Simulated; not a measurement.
# CNi2Mg, a composed functional: a self-consistent calculation at fixed positions

Program: an electronic-structure code (development build), plane waves with its own PAW datasets. The cell is a known structure type with other elements put in, then strained and with its atoms displaced. It was generated, and needn't be a real material.

## Input

Lengths are in Å, energies in eV and positions fractional. Keys for the starting density, mixing and convergence are left out.

```yaml
crystal:
  lattice:
    - [0.00126, 2.479755, 2.608655]
    - [2.666849, -0.078412, 2.688326]
    - [2.528277, 2.420855, 0.06016]
  atoms:
    - { symbol: C, position: [0.538975, 0.449326, 0.509747] }
    - { symbol: Ni, position: [0.223751, 0.273364, 0.309888] }
    - { symbol: Ni, position: [0.732628, 0.751698, 0.7868] }
    - { symbol: Mg, position: [0.929376, 0.017788, 0.033733] }
kpoints:
  mp_grid: { grid: [4, 4, 4], shift: [0, 0, 0] }
magnetization:
  spin_polarized: false
scf:
  occupations: { method: fermi_dirac }
hamiltonian:
  pseudopotentials: { kind: paw }
  xc: { exchange: pbesol, correlation: pbesol, exx: { coeff: 0.147 } }
basis:
  ecutwfc: 420
```

## Result

The hybrid ran on the mesh above. Its free energy and density were then corrected to a 6×6×6 mesh, by adding the change that a PBEsol run showed between the two meshes.

- Free energy: -13776.5261 eV per cell, -3444.1315 eV per atom (its zero depends on the PAW datasets)
- Valence electrons: 50
- k-points at the start of the run: 36
- Spin: not polarised

Electrons near each atom are the smooth valence density's integral over a sphere (radii in Å: C 1.06, Ni 1.38, Mg 1.40). The spheres may overlap, only waves up to 11 Å⁻¹ are summed, and the values aren't ionic charges.

| Atom | Electrons |
|---|---|
| C 1 | 3.68 |
| Ni 2 | 18.64 |
| Ni 3 | 18.55 |
| Mg 4 | 10.80 |

Long-wave Fourier components of the smooth valence density, as its integral over the cell times exp(-iG·r), in electrons:

| h k l | d, Å | Re | Im |
|---|---|---|---|
| 0 1 0 | 3.076 | 3.10 | -1.39 |
| 1 0 0 | 2.957 | 4.99 | 3.73 |
| 1 1 1 | 2.951 | 7.80 | 0.10 |
| 0 0 1 | 2.864 | 2.82 | -0.74 |
| 1 1 0 | 2.615 | -17.2 | 0.85 |
| 0 1 1 | 2.591 | -15.1 | 7.78 |
| 1 0 1 | 2.487 | -16.3 | 5.08 |
| 1 2 1 | 1.892 | 25.1 | -5.93 |
| 1 -1 0 | 1.844 | 24.4 | 6.54 |
| 0 1 -1 | 1.807 | 24.7 | 5.12 |
| 2 1 1 | 1.797 | 24.2 | 0.57 |
| 1 0 -1 | 1.794 | 22.1 | 11.1 |
| 1 1 2 | 1.748 | 21.5 | -10.1 |
| 0 2 1 | 1.607 | 7.12 | -3.97 |

This state isn't known to be the ground state.
